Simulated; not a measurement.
# Cl3Pd, PBEsol: a self-consistent calculation at fixed positions

Program: an electronic-structure code (development build), plane waves with its own PAW datasets. The system is an isolated atom, molecule or cluster in a periodic box.

## Input

Lengths are in Å, energies in eV and positions fractional. Keys for the starting density, mixing and convergence are left out.

```yaml
crystal:
  lattice:
    - [12.146933, 0.0, 0.0]
    - [0.0, 9.117296, 0.0]
    - [0.0, 0.0, 9.12915]
  atoms:
    - { symbol: Cl, position: [0.694397385, 0.586199989, 0.591929448] }
    - { symbol: Cl, position: [0.500583659, 0.407153018, 0.406624338] }
    - { symbol: Pd, position: [0.491785095, 0.592846982, 0.590792319], spin: 1 }
    - { symbol: Cl, position: [0.305602615, 0.576916303, 0.593375662] }
kpoints:
  mp_grid: { grid: [1, 1, 1], shift: [0.0, 0.0, 0.0] }
magnetization:
  spin_polarized: true
scf:
  occupations: { method: methfessel_paxton, width: 0.0149 }
hamiltonian:
  pseudopotentials: { kind: paw }
  xc: pbesol
basis:
  ecutwfc: 420
```

## Result

- Free energy: -10087.8570 eV per cell, -2521.9643 eV per atom (its zero depends on the PAW datasets)
- Energy extrapolated to zero smearing: -10087.8570 eV per cell
- Valence electrons: 39
- k-points at the start of the run: 1
- Spin: collinear
- Total spin moment of the cell: about 1.0 μB

Electrons near each atom are the smooth valence density's integral over a sphere (radii in Å: Cl 1.28, Pd 1.40). The spheres may overlap, only waves up to 11 Å⁻¹ are summed, and the values aren't ionic charges. The spin moments are the program's own, from other spheres that don't overlap.

| Atom | Electrons | Spin moment, μB |
|---|---|---|
| Cl 1 | 6.01 | 0.23 |
| Cl 2 | 6.03 | 0.00 |
| Pd 3 | 16.99 | 0.38 |
| Cl 4 | 6.09 | 0.19 |

Long-wave Fourier components of the smooth valence density, as its integral over the cell times exp(-iG·r), in electrons:

| h k l | d, Å | Re | Im |
|---|---|---|---|
| 1 0 0 | 12.147 | -28.6 | -0.83 |
| 0 0 1 | 9.129 | -30.6 | 12.6 |
| 0 1 0 | 9.117 | -30.9 | 12.0 |
| 1 0 1 | 7.298 | 23.1 | -7.01 |
| 1 0 -1 | 7.298 | 22.1 | 8.30 |
| 1 1 0 | 7.292 | 22.8 | -6.76 |
| 1 -1 0 | 7.292 | 22.5 | 8.42 |
| 0 1 1 | 6.451 | 14.5 | -19.6 |
| 0 1 -1 | 6.451 | 34.0 | 0.62 |
| 2 0 0 | 6.074 | 12.5 | 1.57 |
| 1 1 1 | 5.697 | -11.1 | 11.8 |
| 1 1 -1 | 5.697 | -24.9 | -0.80 |
| 1 -1 1 | 5.697 | -25.6 | -0.67 |
| 1 -1 -1 | 5.697 | -9.91 | -12.9 |

This state isn't known to be the ground state.
